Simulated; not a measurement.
# V2P2Na2O10, PBE: a self-consistent calculation at fixed positions

Program: an electronic-structure code (development build), plane waves with its own PAW datasets. The cell is strained, with displaced atoms. It was generated, and needn't be a real material.

## Input

Lengths are in Å, energies in eV and positions fractional. Keys for the starting density, mixing and convergence are left out.

```yaml
crystal:
  lattice:
    - [6.650983, -0.015436, -0.009351]
    - [-0.020009, 8.684655, -0.027772]
    - [-3.102582, -0.013961, 6.667853]
  atoms:
    - { symbol: V, position: [0.759376, 0.265972, 0.052492] }
    - { symbol: V, position: [0.226627, 0.771527, 0.976966] }
    - { symbol: P, position: [0.26493, 0.449341, 0.247053] }
    - { symbol: P, position: [0.739862, 0.937751, 0.772649] }
    - { symbol: Na, position: [0.268793, 0.426364, 0.705143] }
    - { symbol: Na, position: [0.754282, 0.930171, 0.284328] }
    - { symbol: O, position: [0.724238, 0.176766, 0.756327] }
    - { symbol: O, position: [0.232418, 0.658945, 0.253313] }
    - { symbol: O, position: [0.826619, 0.075411, 0.113316] }
    - { symbol: O, position: [0.150514, 0.527785, 0.888656] }
    - { symbol: O, position: [0.080073, 0.326556, 0.096614] }
    - { symbol: O, position: [0.971501, 0.819597, 0.938482] }
    - { symbol: O, position: [0.643117, 0.453513, 0.884989] }
    - { symbol: O, position: [0.384988, 0.95695, 0.140906] }
    - { symbol: O, position: [0.427197, 0.172054, 0.895448] }
    - { symbol: O, position: [0.599087, 0.698532, 0.071586] }
kpoints:
  mp_grid: { grid: [3, 2, 3], shift: [0.0, 0.0, 0.0] }
magnetization:
  spin_polarized: false
scf:
  occupations: { method: fermi_dirac }
  lower_state_search: "off"
hamiltonian:
  pseudopotentials: { kind: paw }
  xc: pbe
basis:
  ecutwfc: 420
```

## Result

- Free energy: -15966.5756 eV per cell, -997.9110 eV per atom (its zero depends on the PAW datasets)
- Energy extrapolated to zero smearing: -15966.3689 eV per cell
- Valence electrons: 114
- k-points at the start of the run: 10
- Spin: not polarised

Electrons near each atom are the smooth valence density's integral over a sphere (radii in Å: V 1.40, P 1.39, Na 1.40, O 0.95). The spheres may overlap, only waves up to 11 Å⁻¹ are summed, and the values aren't ionic charges.

| Atom | Electrons |
|---|---|
| V 1 | 12.64 |
| V 2 | 12.71 |
| P 3 | 5.13 |
| P 4 | 4.17 |
| Na 5 | 8.43 |
| Na 6 | 8.50 |
| O 7 | 5.34 |
| O 8 | 5.49 |
| O 9 | 5.62 |
| O 10 | 5.40 |
| O 11 | 5.66 |
| O 12 | 5.74 |
| O 13 | 5.37 |
| O 14 | 5.37 |
| O 15 | 5.29 |
| O 16 | 5.26 |

Long-wave Fourier components of the smooth valence density, as its integral over the cell times exp(-iG·r), in electrons:

| h k l | d, Å | Re | Im |
|---|---|---|---|
| 0 1 0 | 8.684 | -0.11 | -1.55 |
| 0 0 1 | 6.663 | 55.4 | -2.98 |
| 1 0 0 | 6.026 | -0.70 | 0.24 |
| 1 0 -1 | 5.874 | -0.91 | 4.75 |
| 0 1 -1 | 5.303 | -8.92 | 12.0 |
| 0 1 1 | 5.270 | 10.6 | -11.0 |
| 1 -1 0 | 4.967 | -19.7 | 20.4 |
| 1 1 0 | 4.935 | 15.8 | 25.7 |
| 1 -1 -1 | 4.868 | -32.9 | -8.90 |
| 1 1 -1 | 4.863 | 27.3 | -3.41 |
| 0 2 0 | 4.342 | -7.59 | 10.8 |
| 1 0 1 | 3.749 | 7.25 | -1.13 |
| 0 2 -1 | 3.649 | -18.5 | 0.53 |
| 1 0 -2 | 3.640 | 1.61 | 0.61 |

This state isn't known to be the ground state.
